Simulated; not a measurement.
# Pb2Zn2Cl, PBE: a self-consistent calculation at fixed positions

Program: an electronic-structure code (development build), plane waves with its own PAW datasets. The cell is a known structure type with other elements put in, then strained and with its atoms displaced. It was generated, and needn't be a real material.

## Input

Lengths are in Å, energies in eV and positions fractional. Keys for the starting density, mixing and convergence are left out.

```yaml
crystal:
  lattice:
    - [-0.058825, 4.050441, 0.021781]
    - [4.071431, -0.058825, 0.004433]
    - [1.998933, 1.959599, -6.690903]
  atoms:
    - { symbol: Pb, position: [0.147163, 0.130659, 0.695623] }
    - { symbol: Pb, position: [0.833173, 0.842484, 0.304977] }
    - { symbol: Zn, position: [0.762446, 0.259909, 0.503566] }
    - { symbol: Zn, position: [0.245867, 0.742727, 0.503593] }
    - { symbol: Cl, position: [0.509322, 0.509397, 0.999398] }
kpoints:
  mp_grid: { grid: [5, 5, 3], shift: [0.5, 0.0, 0.0] }
magnetization:
  spin_polarized: false
scf:
  occupations: { method: fermi_dirac }
  lower_state_search: "off"
hamiltonian:
  pseudopotentials: { kind: paw }
  xc: pbe
basis:
  ecutwfc: 420
```

## Result

- Free energy: -31526.3591 eV per cell, -6305.2718 eV per atom (its zero depends on the PAW datasets)
- Energy extrapolated to zero smearing: -31526.3400 eV per cell
- Valence electrons: 59
- k-points at the start of the run: 38
- Spin: not polarised

Electrons near each atom are the smooth valence density's integral over a sphere (radii in Å: Pb 1.40, Zn 1.40, Cl 1.28). The spheres may overlap, only waves up to 11 Å⁻¹ are summed, and the values aren't ionic charges.

| Atom | Electrons |
|---|---|
| Pb 1 | 12.37 |
| Pb 2 | 12.32 |
| Zn 3 | 11.94 |
| Zn 4 | 11.94 |
| Cl 5 | 6.12 |

Long-wave Fourier components of the smooth valence density, as its integral over the cell times exp(-iG·r), in electrons:

| h k l | d, Å | Re | Im |
|---|---|---|---|
| 0 0 1 | 6.704 | -23.9 | 0.53 |
| 0 1 0 | 3.897 | 5.68 | 1.25 |
| 0 1 1 | 3.892 | 6.14 | 1.04 |
| 1 0 0 | 3.888 | 6.48 | 0.88 |
| 1 0 1 | 3.865 | 5.36 | 0.97 |
| 0 0 2 | 3.352 | 9.14 | -0.73 |
| 1 0 -1 | 3.017 | -19.0 | -0.70 |
| 0 1 -1 | 3.013 | -16.8 | -0.99 |
| 0 1 2 | 3.006 | -19.0 | -0.95 |
| 1 0 2 | 2.985 | -16.8 | -0.71 |
| 1 -1 0 | 2.913 | 1.22 | -0.03 |
| 1 1 1 | 2.830 | 0.91 | 2.57 |
| 1 -1 -1 | 2.678 | 13.2 | 0.18 |
| 1 -1 1 | 2.666 | 15.1 | -0.54 |

This state isn't known to be the ground state.
